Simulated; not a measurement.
# Sn2Se6Y2Zn2, a composed functional: a self-consistent calculation at fixed positions

Program: an electronic-structure code (development build), plane waves with its own PAW datasets. The cell is a known structure type with other elements put in, at an estimated volume. It was generated, and needn't be a real material.

## Input

Lengths are in Å, energies in eV and positions fractional. Keys for the starting density, mixing and convergence are left out.

```yaml
crystal:
  lattice:
    - [3.957938, 0.0, 0.0]
    - [1.978969, -7.557875, 0.0]
    - [0.0, 0.0, -10.445538]
  atoms:
    - { symbol: Sn, position: [0.74095, 0.5181, 0.75] }
    - { symbol: Sn, position: [0.25905, 0.4819, 0.25] }
    - { symbol: Se, position: [0.3813, 0.2374, 0.9422] }
    - { symbol: Se, position: [0.6187, 0.7626, 0.4422] }
    - { symbol: Se, position: [0.6187, 0.7626, 0.0578] }
    - { symbol: Se, position: [0.3813, 0.2374, 0.5578] }
    - { symbol: "Y", position: [0.0, 0.0, 0.0] }
    - { symbol: "Y", position: [0.0, 0.0, 0.5] }
    - { symbol: Se, position: [0.05435, 0.8913, 0.75] }
    - { symbol: Se, position: [0.94565, 0.1087, 0.25] }
    - { symbol: Zn, position: [0.45945, 0.0811, 0.75] }
    - { symbol: Zn, position: [0.54055, 0.9189, 0.25] }
kpoints:
  mp_grid: { grid: [5, 3, 2], shift: [0.0, 0.5, 0.0] }
magnetization:
  spin_polarized: false
scf:
  occupations: { method: fermi_dirac }
  lower_state_search: "off"
hamiltonian:
  pseudopotentials: { kind: paw }
  xc: { exchange: b88, correlation: pbe }
basis:
  ecutwfc: 420
```

## Result

- Free energy: -59360.4861 eV per cell, -4946.7072 eV per atom (its zero depends on the PAW datasets)
- Energy extrapolated to zero smearing: -59360.3988 eV per cell
- Valence electrons: 170
- k-points at the start of the run: 16
- Spin: not polarised

Electrons near each atom are the smooth valence density's integral over a sphere (radii in Å: Sn 1.40, Se 1.40, Y 1.40, Zn 1.40). The spheres may overlap, only waves up to 11 Å⁻¹ are summed, and the values aren't ionic charges.

| Atom | Electrons |
|---|---|
| Sn 1 | 11.87 |
| Sn 2 | 11.87 |
| Se 3 | 15.15 |
| Se 4 | 15.15 |
| Se 5 | 15.15 |
| Se 6 | 15.15 |
| Y 7 | 9.02 |
| Y 8 | 9.02 |
| Se 9 | 15.22 |
| Se 10 | 15.22 |
| Zn 11 | 11.59 |
| Zn 12 | 11.59 |

Long-wave Fourier components of the smooth valence density, as its integral over the cell times exp(-iG·r), in electrons:

| h k l | d, Å | Re | Im |
|---|---|---|---|
| 0 1 0 | 7.558 | 41.4 | 0.00 |
| 0 1 1 | 6.123 | 10.1 | 0.00 |
| 0 1 -1 | 6.123 | -10.1 | 0.00 |
| 0 0 2 | 5.223 | -13.0 | 0.00 |
| 0 1 2 | 4.297 | 0.70 | 0.00 |
| 0 1 -2 | 4.297 | 0.70 | 0.00 |
| 1 0 0 | 3.829 | -19.2 | 0.00 |
| 1 1 0 | 3.829 | -19.2 | 0.00 |
| 0 2 0 | 3.779 | -2.27 | 0.00 |
| 1 0 1 | 3.595 | 6.27 | 0.00 |
| 1 0 -1 | 3.595 | -6.27 | 0.00 |
| 1 1 1 | 3.595 | -6.27 | 0.00 |
| 1 1 -1 | 3.595 | 6.27 | 0.00 |
| 0 2 1 | 3.554 | -1.14 | 0.00 |

This state isn't known to be the ground state.
